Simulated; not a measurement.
# Yb2B2O6, PBE: a self-consistent calculation at fixed positions

Program: an electronic-structure code (development build), plane waves with its own PAW datasets. The cell is strained, with displaced atoms. It was generated, and needn't be a real material.

## Input

Lengths are in Å, energies in eV and positions fractional. Keys for the starting density, mixing and convergence are left out.

```yaml
crystal:
  lattice:
    - [2.511347, 4.29505, -0.022611]
    - [-2.489902, 4.282669, -0.018156]
    - [-0.012068, -2.885235, 5.566453]
  atoms:
    - { symbol: Yb, position: [0.996254, 0.97491, 0.958888] }
    - { symbol: Yb, position: [0.509243, 0.476674, 0.502975] }
    - { symbol: B, position: [0.235682, 0.262094, 0.760424] }
    - { symbol: B, position: [0.782928, 0.742726, 0.258083] }
    - { symbol: O, position: [0.534057, 0.246832, 0.761855] }
    - { symbol: O, position: [0.982293, 0.53306, 0.787315] }
    - { symbol: O, position: [0.255584, 0.955714, 0.745217] }
    - { symbol: O, position: [0.465187, 0.752438, 0.251595] }
    - { symbol: O, position: [0.030786, 0.438277, 0.251343] }
    - { symbol: O, position: [0.764369, 0.047783, 0.274399] }
kpoints:
  mp_grid: { grid: [4, 4, 3], shift: [0.5, 0.5, 0.5] }
magnetization:
  spin_polarized: false
scf:
  occupations: { method: fermi_dirac }
  lower_state_search: "off"
hamiltonian:
  pseudopotentials: { kind: paw }
  xc: pbe
basis:
  ecutwfc: 420
```

## Result

- Free energy: -31317.9688 eV per cell, -3131.7969 eV per atom (its zero depends on the PAW datasets)
- Energy extrapolated to zero smearing: -31317.7041 eV per cell
- Valence electrons: 90
- k-points at the start of the run: 24
- Spin: not polarised

Electrons near each atom are the smooth valence density's integral over a sphere (radii in Å: Yb 1.40, B 1.15, O 0.95). The spheres may overlap, only waves up to 11 Å⁻¹ are summed, and the values aren't ionic charges.

| Atom | Electrons |
|---|---|
| Yb 1 | 22.23 |
| Yb 2 | 22.07 |
| B 3 | 5.08 |
| B 4 | 4.46 |
| O 5 | 5.85 |
| O 6 | 5.98 |
| O 7 | 5.86 |
| O 8 | 5.70 |
| O 9 | 5.83 |
| O 10 | 5.82 |

Long-wave Fourier components of the smooth valence density, as the integral over the cell of the density times exp(-iG·r), in electrons:

| h k l | d, Å | Re | Im |
|---|---|---|---|
| 0 0 1 | 5.553 | -0.05 | 5.54 |
| 1 0 0 | 4.184 | 0.90 | 1.02 |
| 0 1 0 | 4.170 | 0.04 | -0.82 |
| 1 1 -1 | 4.163 | 0.20 | -2.83 |
| 1 0 -1 | 3.852 | 27.6 | -4.70 |
| 0 1 -1 | 3.834 | 27.0 | 1.08 |
| 1 1 0 | 3.798 | 28.4 | 4.42 |
| 1 1 -2 | 3.002 | 40.2 | -0.81 |
| 1 0 1 | 2.992 | 40.5 | 2.05 |
| 0 1 1 | 2.990 | 35.4 | 8.50 |
| 0 0 2 | 2.776 | 1.97 | 11.2 |
| 1 0 -2 | 2.648 | -0.25 | -7.64 |
| 0 1 -2 | 2.640 | -1.64 | -6.30 |
| 1 1 1 | 2.619 | -3.84 | 4.75 |

This state isn't known to be the ground state.
